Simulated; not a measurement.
# Cs2SrH4, a composed functional: a self-consistent calculation at fixed positions

Program: an electronic-structure code (development build), plane waves with its own PAW datasets. The cell is a known structure type with other elements put in, then strained and with its atoms displaced. It was generated, and needn't be a real material.

## Input

Lengths are in Å, energies in eV and positions fractional. Keys for the starting density, mixing and convergence are left out.

```yaml
crystal:
  lattice:
    - [-0.134218, 4.60804, 0.044781]
    - [4.465814, -0.134218, -0.03374]
    - [2.221432, 2.163073, -7.652875]
  atoms:
    - { symbol: Cs, position: [0.379518, 0.354168, 0.32213] }
    - { symbol: Cs, position: [0.652079, 0.663764, 0.705809] }
    - { symbol: Sr, position: [0.929304, 0.87854, 0.996554] }
    - { symbol: H, position: [0.179099, 0.124272, 0.712467] }
    - { symbol: H, position: [0.850026, 0.849027, 0.285185] }
    - { symbol: H, position: [0.014441, 0.550468, 0.964438] }
    - { symbol: H, position: [0.462531, 0.975714, 0.007618] }
kpoints:
  mp_grid: { grid: [4, 4, 3], shift: [0.0, 0.0, 0.0] }
magnetization:
  spin_polarized: false
scf:
  occupations: { method: cold, width: 0.1881 }
  lower_state_search: "off"
hamiltonian:
  pseudopotentials: { kind: paw }
  xc: { exchange: r2scan, correlation: pbesol }
basis:
  ecutwfc: 500
```

## Result

- Free energy: -15018.9508 eV per cell, -2145.5644 eV per atom (its zero depends on the PAW datasets)
- Energy extrapolated to zero smearing: -15018.9508 eV per cell
- Valence electrons: 32
- k-points at the start of the run: 26
- Spin: not polarised

Electrons near each atom are the smooth valence density's integral over a sphere (radii in Å: Cs 1.40, Sr 1.40, H 0.66). The spheres may overlap, only waves up to 11 Å⁻¹ are summed, and the values aren't ionic charges.

| Atom | Electrons |
|---|---|
| Cs 1 | 6.70 |
| Cs 2 | 6.70 |
| Sr 3 | 8.37 |
| H 4 | 0.65 |
| H 5 | 0.64 |
| H 6 | 0.80 |
| H 7 | 0.66 |

Long-wave Fourier components of the smooth valence density, as its integral over the cell times exp(-iG·r), in electrons:

| h k l | d, Å | Re | Im |
|---|---|---|---|
| 0 0 1 | 7.657 | 5.02 | 0.85 |
| 1 0 0 | 4.430 | 0.37 | 3.04 |
| 1 0 1 | 4.384 | 2.70 | 3.67 |
| 0 1 1 | 4.298 | 0.19 | 5.58 |
| 0 1 0 | 4.266 | 0.51 | 5.31 |
| 0 0 2 | 3.828 | -0.47 | 1.73 |
| 1 0 -1 | 3.450 | 10.3 | 1.71 |
| 1 0 2 | 3.386 | 10.1 | 0.86 |
| 0 1 2 | 3.382 | 8.92 | 1.80 |
| 0 1 -1 | 3.335 | 9.32 | 4.27 |
| 1 -1 0 | 3.301 | 12.0 | -2.43 |
| 1 1 1 | 3.112 | 7.91 | 2.86 |
| 1 -1 -1 | 3.058 | 0.42 | -1.50 |
| 1 -1 1 | 3.006 | -0.15 | -1.30 |

This state isn't known to be the ground state.
